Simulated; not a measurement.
# F2ZrH2O6, r2SCAN: a self-consistent calculation at fixed positions

Program: an electronic-structure code (development build), plane waves with its own PAW datasets. The cell is a known structure type with other elements put in, then strained and with its atoms displaced. It was generated, and needn't be a real material.

## Input

Lengths are in Å, energies in eV and positions fractional. Keys for the starting density, mixing and convergence are left out.

```yaml
crystal:
  lattice:
    - [5.146549, 0.011552, -0.026176]
    - [-2.56327, 4.493958, -0.00528]
    - [-0.026954, -0.02184, 5.344337]
  atoms:
    - { symbol: F, position: [0.331204, 0.662759, 0.296747] }
    - { symbol: F, position: [0.668825, 0.333161, 0.703522] }
    - { symbol: Zr, position: [0.998165, 0.998659, 0.002448] }
    - { symbol: H, position: [0.327764, 0.661787, 0.551189] }
    - { symbol: H, position: [0.664986, 0.331713, 0.44637] }
    - { symbol: O, position: [0.181797, 0.822443, 0.208305] }
    - { symbol: O, position: [0.17877, 0.360464, 0.214228] }
    - { symbol: O, position: [0.635238, 0.815867, 0.217112] }
    - { symbol: O, position: [0.814434, 0.175914, 0.786048] }
    - { symbol: O, position: [0.81734, 0.642988, 0.78765] }
    - { symbol: O, position: [0.36138, 0.181728, 0.781414] }
kpoints:
  mp_grid: { grid: [4, 4, 4], shift: [0.0, 0.0, 0.0] }
magnetization:
  spin_polarized: false
scf:
  occupations: { method: fermi_dirac, width: 0.0345 }
  lower_state_search: "off"
hamiltonian:
  pseudopotentials: { kind: paw }
  xc: r2scan
basis:
  ecutwfc: 500
```

## Result

- Free energy: -9220.7901 eV per cell, -838.2536 eV per atom (its zero depends on the PAW datasets)
- Energy extrapolated to zero smearing: -9220.7865 eV per cell
- Valence electrons: 64
- k-points at the start of the run: 36
- Spin: not polarised

Electrons near each atom are the smooth valence density's integral over a sphere (radii in Å: F 0.96, Zr 1.40, H 0.66, O 0.95). The spheres may overlap, only waves up to 11 Å⁻¹ are summed, and the values aren't ionic charges.

| Atom | Electrons |
|---|---|
| F 1 | 6.99 |
| F 2 | 6.97 |
| Zr 3 | 10.89 |
| H 4 | 0.45 |
| H 5 | 0.44 |
| O 6 | 5.75 |
| O 7 | 5.76 |
| O 8 | 5.74 |
| O 9 | 5.76 |
| O 10 | 5.73 |
| O 11 | 5.71 |

Long-wave Fourier components of the smooth valence density, as its integral over the cell times exp(-iG·r), in electrons:

| h k l | d, Å | Re | Im |
|---|---|---|---|
| 0 0 1 | 5.344 | 11.5 | -0.10 |
| 0 1 0 | 4.500 | 3.98 | 0.14 |
| 1 0 0 | 4.476 | 3.74 | 0.11 |
| 1 -1 0 | 4.459 | 4.07 | 0.12 |
| 0 1 -1 | 3.456 | -8.82 | 0.15 |
| 1 0 -1 | 3.453 | 27.5 | 0.26 |
| 1 -1 -1 | 3.432 | -9.11 | -0.09 |
| 0 1 1 | 3.428 | 26.9 | 0.54 |
| 1 -1 1 | 3.416 | 26.8 | -0.18 |
| 1 0 1 | 3.410 | -9.04 | -0.19 |
| 0 0 2 | 2.672 | -23.5 | -0.38 |
| 1 1 0 | 2.597 | 7.10 | 0.22 |
| 1 -2 0 | 2.587 | 6.89 | -0.58 |
| 2 -1 0 | 2.573 | 7.07 | 0.01 |

This state isn't known to be the ground state.
